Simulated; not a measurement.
# OH2, revPBE: a self-consistent calculation at fixed positions

Program: an electronic-structure code (development build), plane waves with its own PAW datasets. The system is an isolated atom, molecule or cluster in a periodic box.

## Input

Lengths are in Å, energies in eV and positions fractional. Keys for the starting density, mixing and convergence are left out.

```yaml
crystal:
  lattice:
    - [11.480018, 0.0, 0.0]
    - [0.0, 11.437919, 0.0]
    - [0.0, 0.0, 11.038238]
  atoms:
    - { symbol: O, position: [0.490205688, 0.516857049, 0.470669838] }
    - { symbol: H, position: [0.5474427, 0.545776986, 0.529330162] }
    - { symbol: H, position: [0.4525573, 0.454223014, 0.503793571] }
kpoints:
  mp_grid: { grid: [1, 1, 1], shift: [0.0, 0.0, 0.0] }
magnetization:
  spin_polarized: false
scf:
  occupations: { method: methfessel_paxton, width: 0.0771 }
  lower_state_search: "off"
hamiltonian:
  pseudopotentials: { kind: paw }
  xc: revpbe
basis:
  ecutwfc: 420
```

## Result

- Free energy: -600.7563 eV per cell, -200.2521 eV per atom (its zero depends on the PAW datasets)
- Energy extrapolated to zero smearing: -600.7563 eV per cell
- Valence electrons: 8
- k-points at the start of the run: 1
- Spin: not polarised

Electrons near each atom are the smooth valence density's integral over a sphere (radii in Å: O 0.95, H 0.66). The spheres may overlap, only waves up to 11 Å⁻¹ are summed, and the values aren't ionic charges.

| Atom | Electrons |
|---|---|
| O 1 | 6.00 |
| H 2 | 1.02 |
| H 3 | 1.21 |

Long-wave Fourier components of the smooth valence density, as its integral over the cell times exp(-iG·r), in electrons:

| h k l | d, Å | Re | Im |
|---|---|---|---|
| 1 0 0 | 11.480 | -7.71 | -0.40 |
| 0 1 0 | 11.438 | -7.69 | 0.69 |
| 0 0 1 | 11.038 | -7.64 | -1.04 |
| 1 1 0 | 8.103 | 7.40 | -0.28 |
| 1 -1 0 | 8.103 | 7.45 | 1.04 |
| 1 0 1 | 7.957 | 7.29 | 1.40 |
| 1 0 -1 | 7.957 | 7.46 | -0.64 |
| 0 1 1 | 7.943 | 7.45 | 0.36 |
| 0 1 -1 | 7.943 | 7.26 | -1.67 |
| 1 1 1 | 6.532 | -7.08 | -0.74 |
| 1 1 -1 | 6.532 | -7.07 | 1.27 |
| 1 -1 1 | 6.532 | -6.96 | -1.97 |
| 1 -1 -1 | 6.532 | -7.30 | -0.03 |
| 2 0 0 | 5.740 | 6.94 | 0.73 |

This state isn't known to be the ground state.
